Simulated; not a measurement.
# Gd3NIn, B3LYP: a self-consistent calculation at fixed positions

Program: an electronic-structure code (development build), plane waves with its own PAW datasets. The cell matches entry 1533897 of the Crystallography Open Database, at 1.019 times its volume per atom.

## Input

Lengths are in Å, energies in eV and positions fractional. Keys for the starting density, mixing and convergence are left out.

```yaml
crystal:
  lattice:
    - [4.893863, 0.0, 0.0]
    - [0.0, 4.893863, 0.0]
    - [0.0, 0.0, 4.893863]
  atoms:
    - { symbol: Gd, position: [0.5, 0.5, 0.0], spin: 4.9 }
    - { symbol: Gd, position: [0.0, 0.5, 0.5], spin: 4.9 }
    - { symbol: Gd, position: [0.5, 0.0, 0.5], spin: 4.9 }
    - { symbol: "N", position: [0.5, 0.5, 0.5] }
    - { symbol: In, position: [0.0, 0.0, 0.0] }
  symmetry: { detect: false, time_reversal: true }
kpoints:
  mp_grid: { grid: [2, 2, 2], shift: [0, 0, 0] }
magnetization:
  spin_polarized: true
scf:
  occupations: { method: fermi_dirac, width: 0.078 }
hamiltonian:
  pseudopotentials: { kind: paw }
  xc: b3lyp
basis:
  ecutwfc: 420
```

## Result

The hybrid ran on the mesh above. Its density was then corrected to a 4×4×4 mesh, by adding the change that a BLYP run showed between the two meshes.

- Free energy: -34040.9560 eV per cell, -6808.1912 eV per atom (its zero depends on the PAW datasets)
- Energy extrapolated to zero smearing: -34040.9549 eV per cell
- Valence electrons: 72
- k-points at the start of the run: 8
- Spin: collinear
- Total spin moment of the cell: about 21.3 μB

Electrons near each atom are the smooth valence density's integral over a sphere (radii in Å: Gd 1.40, N 1.02, In 1.40). The spheres may overlap, only waves up to 11 Å⁻¹ are summed, and the values aren't ionic charges. The spin moments are the program's own, from other spheres that don't overlap.

| Atom | Electrons | Spin moment, μB |
|---|---|---|
| Gd 1 | 15.75 | 6.94 |
| Gd 2 | 15.74 | 6.96 |
| Gd 3 | 15.75 | 6.94 |
| N 4 | 4.90 | -0.12 |
| In 5 | 11.58 | -0.08 |

Long-wave Fourier components of the smooth valence density, as its integral over the cell times exp(-iG·r), in electrons:

| h k l | d, Å | Re | Im |
|---|---|---|---|
| 0 0 1 | 4.894 | -8.12 | 0.00 |
| 0 1 0 | 4.894 | -8.12 | 0.00 |
| 1 0 0 | 4.894 | -8.15 | 0.00 |
| 0 1 1 | 3.461 | 0.88 | 0.00 |
| 0 1 -1 | 3.461 | 0.88 | 0.00 |
| 1 0 1 | 3.461 | 0.88 | 0.00 |
| 1 0 -1 | 3.461 | 0.88 | 0.00 |
| 1 1 0 | 3.461 | 0.88 | 0.00 |
| 1 -1 0 | 3.461 | 0.88 | 0.00 |
| 1 1 1 | 2.825 | 33.3 | 0.00 |
| 1 1 -1 | 2.825 | 33.3 | 0.00 |
| 1 -1 1 | 2.825 | 33.3 | 0.00 |
| 1 -1 -1 | 2.825 | 33.3 | 0.00 |
| 0 0 2 | 2.447 | 34.5 | 0.00 |

This state isn't known to be the ground state.
